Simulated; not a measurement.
# Sc4Pt6Si4, a composed functional: a self-consistent calculation at fixed positions

Program: an electronic-structure code (development build), plane waves with its own PAW datasets. The cell is a slab in vacuum. It was generated, and needn't be a real material.

## Input

Lengths are in Å, energies in eV and positions fractional. Keys for the starting density, mixing and convergence are left out.

```yaml
crystal:
  lattice:
    - [8.621209, 0.0, 0.0]
    - [-0.384733, 10.222664, 0.0]
    - [0.0, 0.0, 13.609137]
  atoms:
    - { symbol: Sc, position: [0.179544, 0.294986, 0.050552] }
    - { symbol: Sc, position: [0.818102, 0.39, 0.13165] }
    - { symbol: Sc, position: [0.309825, 0.806668, 0.051625] }
    - { symbol: Sc, position: [0.661991, 0.865436, 0.118748] }
    - { symbol: Pt, position: [0.400172, 0.07878, 0.067112] }
    - { symbol: Pt, position: [0.594588, 0.632921, 0.114099] }
    - { symbol: Pt, position: [0.097095, 0.557586, 0.062356] }
    - { symbol: Pt, position: [0.918487, 0.116488, 0.103564] }
    - { symbol: Pt, position: [0.962856, 0.834666, 0.10295] }
    - { symbol: Pt, position: [0.484282, 0.368291, 0.088761] }
    - { symbol: Si, position: [0.146083, 0.034203, 0.021873] }
    - { symbol: Si, position: [0.855349, 0.684242, 0.157403] }
    - { symbol: Si, position: [0.377332, 0.511221, 0.025335] }
    - { symbol: Si, position: [0.645828, 0.161345, 0.160166] }
kpoints:
  mp_grid: { grid: [2, 2, 1], shift: [0.0, 0.5, 0.0] }
magnetization:
  spin_polarized: false
scf:
  occupations: { method: fermi_dirac }
  lower_state_search: "off"
hamiltonian:
  pseudopotentials: { kind: paw }
  xc: { exchange: { rpw86: 0.57, pbe: 0.43 }, correlation: pbesol }
basis:
  ecutwfc: 420
```

## Result

- Free energy: -86679.1825 eV per cell, -6191.3702 eV per atom (its zero depends on the PAW datasets)
- Energy extrapolated to zero smearing: -86678.9754 eV per cell
- Valence electrons: 168
- k-points at the start of the run: 2
- Spin: not polarised

Electrons near each atom are the smooth valence density's integral over a sphere (radii in Å: Sc 1.40, Pt 1.40, Si 1.40). The spheres may overlap, only waves up to 11 Å⁻¹ are summed, and the values aren't ionic charges.

| Atom | Electrons |
|---|---|
| Sc 1 | 9.44 |
| Sc 2 | 9.31 |
| Sc 3 | 9.32 |
| Sc 4 | 9.64 |
| Pt 5 | 16.92 |
| Pt 6 | 17.05 |
| Pt 7 | 16.81 |
| Pt 8 | 16.88 |
| Pt 9 | 17.28 |
| Pt 10 | 17.24 |
| Si 11 | 3.49 |
| Si 12 | 4.61 |
| Si 13 | 4.33 |
| Si 14 | 3.15 |

Long-wave Fourier components of the smooth valence density, as its integral over the cell times exp(-iG·r), in electrons:

| h k l | d, Å | Re | Im |
|---|---|---|---|
| 0 0 1 | 13.609 | 135 | -84.9 |
| 0 1 0 | 10.223 | -2.57 | 1.90 |
| 1 0 0 | 8.615 | -0.32 | -0.02 |
| 0 1 1 | 8.174 | 1.07 | 1.54 |
| 0 1 -1 | 8.174 | -5.01 | -0.94 |
| 1 0 1 | 7.279 | 14.2 | -9.12 |
| 1 0 -1 | 7.279 | -15.0 | -9.21 |
| 0 0 2 | 6.805 | 59.0 | -123 |
| 1 -1 0 | 6.713 | 16.4 | -5.33 |
| 1 1 0 | 6.469 | 0.07 | 7.81 |
| 1 -1 1 | 6.021 | 8.98 | -16.1 |
| 1 -1 -1 | 6.021 | 13.9 | 7.46 |
| 1 1 1 | 5.843 | 0.83 | 4.58 |
| 1 1 -1 | 5.843 | -4.15 | 10.4 |

This state isn't known to be the ground state.
